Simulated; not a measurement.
# SrCd2Sb2, PBE with spin-orbit coupling: a self-consistent calculation at fixed positions

Program: an electronic-structure code (development build), plane waves with its own PAW datasets. The cell is strained, with displaced atoms. It was generated, and needn't be a real material.

## Input

Lengths are in Å, energies in eV and positions fractional. Keys for the starting density, mixing and convergence are left out.

```yaml
crystal:
  lattice:
    - [2.359257, 4.124259, 0.054833]
    - [-2.354349, 4.121426, 0.01097]
    - [0.072858, 0.063107, 7.66149]
  atoms:
    - { symbol: Sr, position: [0.99681, 0.995946, 0.986229] }
    - { symbol: Cd, position: [0.334323, 0.328918, 0.638199] }
    - { symbol: Cd, position: [0.701378, 0.644357, 0.374866] }
    - { symbol: Sb, position: [0.311785, 0.315913, 0.251567] }
    - { symbol: Sb, position: [0.685525, 0.688362, 0.753113] }
kpoints:
  mp_grid: { grid: [5, 5, 3], shift: [0.0, 0.5, 0.5] }
magnetization:
  noncollinear: true
  spin_orbit: true
scf:
  occupations: { method: methfessel_paxton, width: 0.0165 }
hamiltonian:
  pseudopotentials: { kind: paw_fr }
  xc: pbe
basis:
  ecutwfc: 420
```

## Result

- Free energy: -33035.1795 eV per cell, -6607.0359 eV per atom (its zero depends on the PAW datasets)
- Energy extrapolated to zero smearing: -33035.1795 eV per cell
- Valence electrons: 80
- k-points at the start of the run: 38
- Spin: spinor wavefunctions, with every site's spin moment under 0.01 μB

Electrons near each atom are the smooth valence density's integral over a sphere (radii in Å: Sr 1.40, Cd 1.40, Sb 1.40). The spheres may overlap, only waves up to 11 Å⁻¹ are summed, and the values aren't ionic charges.

| Atom | Electrons |
|---|---|
| Sr 1 | 8.03 |
| Cd 2 | 18.74 |
| Cd 3 | 18.75 |
| Sb 4 | 13.23 |
| Sb 5 | 13.27 |

Long-wave Fourier components of the smooth valence density, as its integral over the cell times exp(-iG·r), in electrons:

| h k l | d, Å | Re | Im |
|---|---|---|---|
| 0 0 1 | 7.660 | -16.5 | 1.74 |
| 1 1 0 | 4.122 | -26.6 | 0.85 |
| 1 0 0 | 4.093 | -15.2 | 1.49 |
| 0 1 0 | 4.090 | -19.8 | -1.17 |
| 0 0 2 | 3.830 | -18.1 | 1.88 |
| 1 1 1 | 3.655 | 12.7 | 0.96 |
| 1 0 1 | 3.647 | 14.6 | -3.63 |
| 0 1 -1 | 3.620 | 17.1 | -1.22 |
| 1 1 -1 | 3.606 | 20.3 | 0.01 |
| 0 1 1 | 3.595 | 16.1 | 2.42 |
| 1 0 -1 | 3.574 | 12.4 | 0.92 |
| 1 0 2 | 2.831 | -11.6 | 5.08 |
| 1 1 2 | 2.829 | 38.7 | -1.98 |
| 0 1 -2 | 2.807 | 33.2 | 3.19 |

This state isn't known to be the ground state.
